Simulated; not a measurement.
# Br2B2N2Si10, r2SCAN: a self-consistent calculation at fixed positions

Program: an electronic-structure code (development build), plane waves with its own PAW datasets. The cell is disordered. It was generated, and needn't be a real material.

## Input

Lengths are in Å, energies in eV and positions fractional. Keys for the starting density, mixing and convergence are left out.

```yaml
crystal:
  lattice:
    - [7.125202, -0.56453, 0.451277]
    - [0.495974, 5.81147, -0.128829]
    - [-0.697708, 0.927609, 7.214112]
  atoms:
    - { symbol: Br, position: [0.810921, 0.610173, 0.73321] }
    - { symbol: Br, position: [0.637652, 0.323086, 0.205321] }
    - { symbol: B, position: [0.715649, 0.928884, 0.069349] }
    - { symbol: B, position: [0.102624, 0.123686, 0.645217] }
    - { symbol: "N", position: [0.9163, 0.28362, 0.003936] }
    - { symbol: "N", position: [0.133924, 0.425344, 0.824213] }
    - { symbol: Si, position: [0.978704, 0.437403, 0.392609] }
    - { symbol: Si, position: [0.406115, 0.702094, 0.059371] }
    - { symbol: Si, position: [0.99842, 0.917631, 0.358626] }
    - { symbol: Si, position: [0.228243, 0.23693, 0.17009] }
    - { symbol: Si, position: [0.456969, 0.170816, 0.880937] }
    - { symbol: Si, position: [0.742321, 0.086041, 0.607878] }
    - { symbol: Si, position: [0.399797, 0.312808, 0.508592] }
    - { symbol: Si, position: [0.297667, 0.747386, 0.649523] }
    - { symbol: Si, position: [0.584528, 0.750183, 0.401708] }
    - { symbol: Si, position: [0.05562, 0.898163, 0.968765] }
kpoints:
  mp_grid: { grid: [3, 3, 3], shift: [0.5, 0.0, 0.0] }
magnetization:
  spin_polarized: false
scf:
  occupations: { method: fermi_dirac }
  lower_state_search: "off"
hamiltonian:
  pseudopotentials: { kind: paw }
  xc: r2scan
basis:
  ecutwfc: 500
```

## Result

- Free energy: -13034.0589 eV per cell, -814.6287 eV per atom (its zero depends on the PAW datasets)
- Energy extrapolated to zero smearing: -13033.9190 eV per cell
- Valence electrons: 70
- k-points at the start of the run: 14
- Spin: not polarised

Electrons near each atom are the smooth valence density's integral over a sphere (radii in Å: Br 1.40, B 1.15, N 1.02, Si 1.40). The spheres may overlap, only waves up to 11 Å⁻¹ are summed, and the values aren't ionic charges.

| Atom | Electrons |
|---|---|
| Br 1 | 6.00 |
| Br 2 | 6.07 |
| B 3 | 2.10 |
| B 4 | 2.20 |
| N 5 | 4.30 |
| N 6 | 4.30 |
| Si 7 | 2.78 |
| Si 8 | 2.81 |
| Si 9 | 2.87 |
| Si 10 | 2.90 |
| Si 11 | 2.82 |
| Si 12 | 2.82 |
| Si 13 | 2.89 |
| Si 14 | 2.76 |
| Si 15 | 2.85 |
| Si 16 | 2.80 |

Long-wave Fourier components of the smooth valence density, as its integral over the cell times exp(-iG·r), in electrons:

| h k l | d, Å | Re | Im |
|---|---|---|---|
| 0 0 1 | 7.266 | 3.91 | 2.56 |
| 1 0 0 | 7.155 | 4.73 | 3.42 |
| 0 1 0 | 5.806 | -3.72 | -7.46 |
| 1 0 -1 | 5.213 | -1.17 | -5.56 |
| 1 0 1 | 4.991 | 5.24 | 5.35 |
| 0 1 1 | 4.767 | -3.73 | -6.78 |
| 1 1 0 | 4.528 | -1.53 | -2.13 |
| 1 -1 0 | 4.489 | -0.02 | 1.65 |
| 0 1 -1 | 4.336 | 2.81 | -1.56 |
| 1 -1 -1 | 4.006 | -2.52 | 3.56 |
| 1 1 1 | 3.929 | 1.23 | -8.76 |
| 1 1 -1 | 3.763 | 0.26 | 5.78 |
| 1 -1 1 | 3.656 | -4.68 | 2.11 |
| 0 0 2 | 3.633 | -0.91 | -1.65 |

This state isn't known to be the ground state.
